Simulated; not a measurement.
# ScFAg2, a composed functional: a self-consistent calculation at fixed positions

Program: an electronic-structure code (development build), plane waves with its own PAW datasets. The cell is a known structure type with other elements put in, at an estimated volume, with no exact symmetry. It was generated, and needn't be a real material.

## Input

Lengths are in Å, energies in eV and positions fractional. Keys for the starting density, mixing and convergence are left out.

```yaml
crystal:
  lattice:
    - [0.02389991, 3.16231857, 3.19720168]
    - [3.07825257, 0.03556109, 3.18553949]
    - [3.07523332, 3.14763813, 0.03858034]
  atoms:
    - { symbol: Sc, position: [0.502472, 0.451345, 0.529846] }
    - { symbol: F, position: [0.941991, 0.916219, 0.081181] }
    - { symbol: Ag, position: [0.315673, 0.19473, 0.231366] }
    - { symbol: Ag, position: [0.823743, 0.716882, 0.733279] }
kpoints:
  mp_grid: { grid: [5, 5, 5], shift: [0.0, 0.5, 0.5] }
magnetization:
  spin_polarized: false
scf:
  occupations: { method: fermi_dirac }
  lower_state_search: "off"
hamiltonian:
  pseudopotentials: { kind: paw }
  xc: { exchange: r2scan, correlation: pbesol }
basis:
  ecutwfc: 500
```

## Result

- Free energy: -18178.0573 eV per cell, -4544.5143 eV per atom (its zero depends on the PAW datasets)
- Energy extrapolated to zero smearing: -18178.0370 eV per cell
- Valence electrons: 56
- k-points at the start of the run: 63
- Spin: not polarised

Electrons near each atom are the smooth valence density's integral over a sphere (radii in Å: Sc 1.40, F 0.96, Ag 1.40). The spheres may overlap, only waves up to 11 Å⁻¹ are summed, and the values aren't ionic charges.

| Atom | Electrons |
|---|---|
| Sc 1 | 9.74 |
| F 2 | 6.71 |
| Ag 3 | 18.27 |
| Ag 4 | 18.27 |

Long-wave Fourier components of the smooth valence density, as its integral over the cell times exp(-iG·r), in electrons:

| h k l | d, Å | Re | Im |
|---|---|---|---|
| 1 1 1 | 3.644 | -4.58 | 1.59 |
| 1 0 0 | 3.607 | -0.96 | 1.90 |
| 0 1 0 | 3.590 | 0.16 | 1.34 |
| 0 0 1 | 3.586 | -1.68 | -1.52 |
| 1 1 0 | 3.172 | -16.0 | 10.3 |
| 1 0 1 | 3.137 | -12.8 | 6.22 |
| 0 1 1 | 3.065 | -11.8 | -8.82 |
| 2 1 1 | 2.248 | 25.0 | -5.52 |
| 1 2 1 | 2.213 | 25.3 | 9.61 |
| 0 1 -1 | 2.213 | 25.1 | 9.18 |
| 1 1 2 | 2.199 | 27.8 | 0.20 |
| 1 0 -1 | 2.195 | 23.4 | -5.64 |
| 1 -1 0 | 2.185 | 22.8 | -14.4 |
| 2 2 1 | 1.919 | 0.63 | 1.48 |

This state isn't known to be the ground state.
